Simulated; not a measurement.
# Pd4Hg, PBE: a self-consistent calculation at fixed positions

Program: an electronic-structure code (development build), plane waves with its own PAW datasets. The cell is a known structure type with other elements put in, then strained and with its atoms displaced. It was generated, and needn't be a real material.

## Input

Lengths are in Å, energies in eV and positions fractional. Keys for the starting density, mixing and convergence are left out.

```yaml
crystal:
  lattice:
    - [-0.01558, 0.012011, 3.979545]
    - [3.211672, -3.18691, 1.967524]
    - [3.190978, 3.150636, -1.99265]
  atoms:
    - { symbol: Pd, position: [0.4343, 0.773813, 0.570307] }
    - { symbol: Pd, position: [0.258737, 0.402872, 0.874516] }
    - { symbol: Pd, position: [0.651614, 0.193933, 0.430454] }
    - { symbol: Pd, position: [0.723083, 0.654676, 0.14078] }
    - { symbol: Hg, position: [0.980369, 0.966964, 0.006246] }
kpoints:
  mp_grid: { grid: [5, 4, 4], shift: [0.5, 0.5, 0.0] }
magnetization:
  spin_polarized: false
scf:
  occupations: { method: fermi_dirac }
  lower_state_search: "off"
hamiltonian:
  pseudopotentials: { kind: paw }
  xc: pbe
basis:
  ecutwfc: 420
```

## Result

- Free energy: -41703.8180 eV per cell, -8340.7636 eV per atom (its zero depends on the PAW datasets)
- Energy extrapolated to zero smearing: -41703.7354 eV per cell
- Valence electrons: 92
- k-points at the start of the run: 40
- Spin: not polarised

Electrons near each atom are the smooth valence density's integral over a sphere (radii in Å: Pd 1.40, Hg 1.40). The spheres may overlap, only waves up to 11 Å⁻¹ are summed, and the values aren't ionic charges.

| Atom | Electrons |
|---|---|
| Pd 1 | 17.32 |
| Pd 2 | 17.37 |
| Pd 3 | 17.25 |
| Pd 4 | 17.55 |
| Hg 5 | 18.93 |

Long-wave Fourier components of the smooth valence density, as its integral over the cell times exp(-iG·r), in electrons:

| h k l | d, Å | Re | Im |
|---|---|---|---|
| 0 1 0 | 4.534 | 2.57 | 7.75 |
| 0 0 1 | 4.483 | 8.99 | -1.51 |
| 1 0 -1 | 3.392 | 3.59 | -2.87 |
| 1 0 0 | 3.381 | -8.26 | 6.76 |
| 1 1 0 | 3.368 | 7.53 | 4.62 |
| 1 1 -1 | 3.363 | -2.44 | 7.82 |
| 0 1 1 | 3.201 | -1.22 | 0.36 |
| 0 1 -1 | 3.175 | -6.88 | 6.90 |
| 1 -1 -1 | 2.339 | 43.6 | -1.81 |
| 1 -1 0 | 2.331 | 9.85 | 7.90 |
| 1 0 -2 | 2.319 | -8.27 | -0.75 |
| 1 2 0 | 2.318 | 43.0 | -1.71 |
| 1 2 -1 | 2.311 | 3.66 | 3.44 |
| 1 1 1 | 2.310 | -8.47 | 5.81 |

This state isn't known to be the ground state.
